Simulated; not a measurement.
# RbLuO2, PBE: a self-consistent calculation at fixed positions

Program: an electronic-structure code (development build), plane waves with its own PAW datasets. The cell matches entry 1528053 of the Crystallography Open Database, at 0.981 times its volume per atom.

## Input

Lengths are in Å, energies in eV and positions fractional. Keys for the starting density, mixing and convergence are left out.

```yaml
crystal:
  lattice:
    - [3.378072, 0.0, 0.0]
    - [-1.689036, 2.9255, 0.0]
    - [0.0, -1.95033, 6.342161]
  atoms:
    - { symbol: Rb, position: [0.0, 0.0, 0.0] }
    - { symbol: Lu, position: [0.5, 0.0, 0.5] }
    - { symbol: O, position: [0.223, 0.446, 0.669] }
    - { symbol: O, position: [0.777, 0.554, 0.331] }
kpoints:
  mp_grid: { grid: [6, 6, 3], shift: [0.0, 0.0, 0.0] }
magnetization:
  spin_polarized: false
scf:
  occupations: { method: fermi_dirac }
  lower_state_search: "off"
hamiltonian:
  pseudopotentials: { kind: paw }
  xc: pbe
basis:
  ecutwfc: 420
```

## Result

- Free energy: -19140.1803 eV per cell, -4785.0451 eV per atom (its zero depends on the PAW datasets)
- Energy extrapolated to zero smearing: -19140.1803 eV per cell
- Valence electrons: 46
- k-points at the start of the run: 34
- Spin: not polarised

Electrons near each atom are the smooth valence density's integral over a sphere (radii in Å: Rb 1.40, Lu 1.40, O 0.95). The spheres may overlap, only waves up to 11 Å⁻¹ are summed, and the values aren't ionic charges.

| Atom | Electrons |
|---|---|
| Rb 1 | 7.56 |
| Lu 2 | 23.22 |
| O 3 | 5.72 |
| O 4 | 5.72 |

Long-wave Fourier components of the smooth valence density, as its integral over the cell times exp(-iG·r), in electrons:

| h k l | d, Å | Re | Im |
|---|---|---|---|
| 0 0 1 | 6.342 | -20.9 | 0.00 |
| 0 0 2 | 3.171 | 17.2 | 0.00 |
| 0 1 -1 | 2.892 | -11.3 | 0.00 |
| 1 0 0 | 2.892 | -11.3 | 0.00 |
| 1 -1 0 | 2.892 | -11.3 | 0.00 |
| 0 1 0 | 2.796 | 12.1 | 0.00 |
| 1 0 -1 | 2.796 | 12.1 | 0.00 |
| 1 -1 1 | 2.796 | 12.1 | 0.00 |
| 0 1 -2 | 2.492 | 24.6 | 0.00 |
| 1 0 1 | 2.492 | 24.6 | 0.00 |
| 1 -1 -1 | 2.492 | 24.6 | 0.00 |
| 0 1 1 | 2.319 | -6.29 | 0.00 |
| 1 0 -2 | 2.319 | -6.29 | 0.00 |
| 1 -1 2 | 2.319 | -6.29 | 0.00 |

This state isn't known to be the ground state.
